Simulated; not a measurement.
# Ga2Y, LDA: a self-consistent calculation at fixed positions

Program: an electronic-structure code (development build), plane waves with its own PAW datasets. The cell matches entry 1523117 of the Crystallography Open Database, at 0.967 times its volume per atom.

## Input

Lengths are in Å, energies in eV and positions fractional. Keys for the starting density, mixing and convergence are left out.

```yaml
crystal:
  lattice:
    - [4.17001778, 0.0, 0.0]
    - [-2.08500889, 3.61134219, 0.0]
    - [0.0, 0.0, 4.06519874]
  atoms:
    - { symbol: Ga, position: [0.3333, 0.6667, 0.5] }
    - { symbol: Ga, position: [0.6666, 0.3333, 0.5] }
    - { symbol: "Y", position: [0.0, 0.0, 0.0] }
kpoints:
  mp_grid: { grid: [5, 5, 5], shift: [0.0, 0.0, 0.5] }
magnetization:
  spin_polarized: false
scf:
  occupations: { method: fermi_dirac }
  lower_state_search: "off"
hamiltonian:
  pseudopotentials: { kind: paw }
  xc: lda
basis:
  ecutwfc: 420
```

## Result

- Free energy: -11161.7680 eV per cell, -3720.5893 eV per atom (its zero depends on the PAW datasets)
- Energy extrapolated to zero smearing: -11161.7519 eV per cell
- Valence electrons: 37
- k-points at the start of the run: 27
- Spin: not polarised

Electrons near each atom are the smooth valence density's integral over a sphere (radii in Å: Ga 1.40, Y 1.40). The spheres may overlap, only waves up to 11 Å⁻¹ are summed, and the values aren't ionic charges.

| Atom | Electrons |
|---|---|
| Ga 1 | 12.35 |
| Ga 2 | 12.35 |
| Y 3 | 8.96 |

Long-wave Fourier components of the smooth valence density, as its integral over the cell times exp(-iG·r), in electrons:

| h k l | d, Å | Re | Im |
|---|---|---|---|
| 0 0 1 | 4.065 | -13.9 | 0.00 |
| 0 1 0 | 3.611 | -3.71 | 0.00 |
| 1 0 0 | 3.611 | -3.72 | 0.00 |
| 1 -1 0 | 3.611 | -3.72 | 0.00 |
| 0 1 1 | 2.700 | 13.1 | 0.00 |
| 0 1 -1 | 2.700 | 13.1 | 0.00 |
| 1 0 1 | 2.700 | 13.1 | 0.00 |
| 1 0 -1 | 2.700 | 13.1 | 0.00 |
| 1 -1 1 | 2.700 | 13.1 | 0.00 |
| 1 -1 -1 | 2.700 | 13.1 | 0.00 |
| 1 1 0 | 2.085 | 17.3 | 0.00 |
| 1 -2 0 | 2.085 | 17.3 | 0.00 |
| 2 -1 0 | 2.085 | 17.3 | 0.01 |
| 0 0 2 | 2.033 | 16.9 | 0.00 |

This state isn't known to be the ground state.
